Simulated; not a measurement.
# F4In4Hg6, PBE: a self-consistent calculation at fixed positions

Program: an electronic-structure code (development build), plane waves with its own PAW datasets. The cell is a known structure type with other elements put in, then strained and with its atoms displaced. It was generated, and needn't be a real material.

## Input

Lengths are in Å, energies in eV and positions fractional. Keys for the starting density, mixing and convergence are left out.

```yaml
crystal:
  lattice:
    - [-4.051483, 4.102653, 4.079482]
    - [4.140112, -4.036737, 4.102196]
    - [3.952943, 3.938198, -4.013567]
  atoms:
    - { symbol: F, position: [0.090522, 0.080203, 0.094679] }
    - { symbol: F, position: [0.48899, 0.990103, 0.398241] }
    - { symbol: F, position: [0.431448, 0.516725, 0.029448] }
    - { symbol: F, position: [0.018325, 0.432858, 0.494416] }
    - { symbol: In, position: [0.552148, 0.535815, 0.556708] }
    - { symbol: In, position: [0.498496, 0.99649, 0.925988] }
    - { symbol: In, position: [0.917773, 0.500688, 0.996922] }
    - { symbol: In, position: [0.015266, 0.919394, 0.500301] }
    - { symbol: Hg, position: [0.25249, 0.579559, 0.323572] }
    - { symbol: Hg, position: [0.773065, 0.913829, 0.177166] }
    - { symbol: Hg, position: [0.332462, 0.25928, 0.587934] }
    - { symbol: Hg, position: [0.16819, 0.750861, 0.931408] }
    - { symbol: Hg, position: [0.568849, 0.327006, 0.234534] }
    - { symbol: Hg, position: [0.938611, 0.200357, 0.759867] }
kpoints:
  mp_grid: { grid: [3, 3, 3], shift: [0.0, 0.0, 0.0] }
magnetization:
  spin_polarized: false
scf:
  occupations: { method: fermi_dirac }
  lower_state_search: "off"
hamiltonian:
  pseudopotentials: { kind: paw }
  xc: pbe
basis:
  ecutwfc: 420
```

## Result

- Free energy: -108489.6821 eV per cell, -7749.2630 eV per atom (its zero depends on the PAW datasets)
- Energy extrapolated to zero smearing: -108489.6283 eV per cell
- Valence electrons: 200
- k-points at the start of the run: 14
- Spin: not polarised

Electrons near each atom are the smooth valence density's integral over a sphere (radii in Å: F 0.96, In 1.40, Hg 1.40). The spheres may overlap, only waves up to 11 Å⁻¹ are summed, and the values aren't ionic charges.

| Atom | Electrons |
|---|---|
| F 1 | 6.63 |
| F 2 | 6.62 |
| F 3 | 6.64 |
| F 4 | 6.63 |
| In 5 | 12.29 |
| In 6 | 11.86 |
| In 7 | 12.07 |
| In 8 | 11.93 |
| Hg 9 | 18.83 |
| Hg 10 | 18.83 |
| Hg 11 | 18.99 |
| Hg 12 | 18.83 |
| Hg 13 | 18.92 |
| Hg 14 | 18.79 |

Long-wave Fourier components of the smooth valence density, as its integral over the cell times exp(-iG·r), in electrons:

| h k l | d, Å | Re | Im |
|---|---|---|---|
| 0 1 0 | 5.816 | -5.36 | -11.5 |
| 1 0 0 | 5.782 | 1.14 | -16.4 |
| 1 -1 0 | 5.774 | 2.42 | 6.24 |
| 1 0 -1 | 5.689 | 1.02 | -8.24 |
| 0 1 -1 | 5.686 | -3.81 | 13.1 |
| 0 0 1 | 5.633 | 3.22 | -14.9 |
| 1 1 -1 | 4.090 | -31.2 | 1.36 |
| 1 -1 -1 | 4.045 | -28.0 | 3.06 |
| 1 -1 1 | 4.019 | -28.1 | -5.36 |
| 1 1 0 | 3.353 | 17.6 | 25.2 |
| 1 -2 0 | 3.348 | 13.7 | 22.0 |
| 0 2 -1 | 3.343 | -16.2 | 24.4 |
| 2 0 -1 | 3.331 | 11.4 | -23.8 |
| 2 -1 0 | 3.328 | -15.5 | 27.0 |

This state isn't known to be the ground state.
